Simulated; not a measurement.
# RuW, r2SCAN with spin-orbit coupling: a self-consistent calculation at fixed positions

Program: an electronic-structure code (development build), plane waves with its own PAW datasets. The cell is a known structure type with other elements put in, then strained and with its atoms displaced. It was generated, and needn't be a real material.

## Input

Lengths are in Å, energies in eV and positions fractional. Keys for the starting density, mixing and convergence are left out.

```yaml
crystal:
  lattice:
    - [3.063669, 0.005554, 0.02377]
    - [0.005554, 3.0213, -0.008571]
    - [0.02377, -0.008571, 3.107624]
  atoms:
    - { symbol: Ru, position: [0.512129, 0.491455, 0.500941], spin: 2, spin_axis: [0.00765, -0.00276, 0.99997] }
    - { symbol: W, position: [0.003781, 0.991607, 0.975754], spin: 1, spin_axis: [0.00765, -0.00276, 0.99997] }
kpoints:
  mp_grid: { grid: [6, 6, 6], shift: [0.0, 0.0, 0.5] }
magnetization:
  noncollinear: true
  spin_orbit: true
scf:
  occupations: { method: fermi_dirac, width: 0.011 }
hamiltonian:
  pseudopotentials: { kind: paw_fr }
  xc: r2scan
basis:
  ecutwfc: 500
```

## Result

- Free energy: -16256.5365 eV per cell, -8128.2683 eV per atom (its zero depends on the PAW datasets)
- Energy extrapolated to zero smearing: -16256.5363 eV per cell
- Valence electrons: 30
- k-points at the start of the run: 216
- Spin: spinor wavefunctions
- Total spin moment of the cell: about (0.0, 0.0, 1.1) μB

Electrons near each atom are the smooth valence density's integral over a sphere (radii in Å: Ru 1.40, W 1.40). The spheres may overlap, only waves up to 11 Å⁻¹ are summed, and the values aren't ionic charges. The spin moments are the program's own, under a smooth weight round each atom that overlaps its neighbours', so an atom can show some of a neighbour's spin and they needn't add up to the total.

| Atom | Electrons | Spin moment (x, y, z), μB |
|---|---|---|
| Ru 1 | 15.60 | 0.00, 0.00, 0.64 |
| W 2 | 12.69 | 0.00, 0.00, 0.33 |

Long-wave Fourier components of the smooth valence density, as its integral over the cell times exp(-iG·r), in electrons:

| h k l | d, Å | Re | Im |
|---|---|---|---|
| 0 0 1 | 3.107 | -2.43 | 1.25 |
| 1 0 0 | 3.063 | -2.31 | 0.58 |
| 0 1 0 | 3.021 | -2.34 | -0.13 |
| 1 0 1 | 2.199 | 11.3 | 0.05 |
| 0 1 -1 | 2.172 | 11.0 | -0.06 |
| 1 0 -1 | 2.165 | 10.9 | -1.25 |
| 0 1 1 | 2.160 | 10.9 | 1.22 |
| 1 1 0 | 2.155 | 10.9 | -0.02 |
| 1 -1 0 | 2.147 | 10.8 | -1.17 |
| 1 -1 1 | 1.779 | -1.56 | 0.84 |
| 1 1 1 | 1.777 | -1.64 | 0.67 |
| 1 1 -1 | 1.765 | -1.60 | -0.28 |
| 1 -1 -1 | 1.754 | -1.60 | -0.10 |
| 0 0 2 | 1.554 | 5.31 | 0.57 |

This state isn't known to be the ground state.
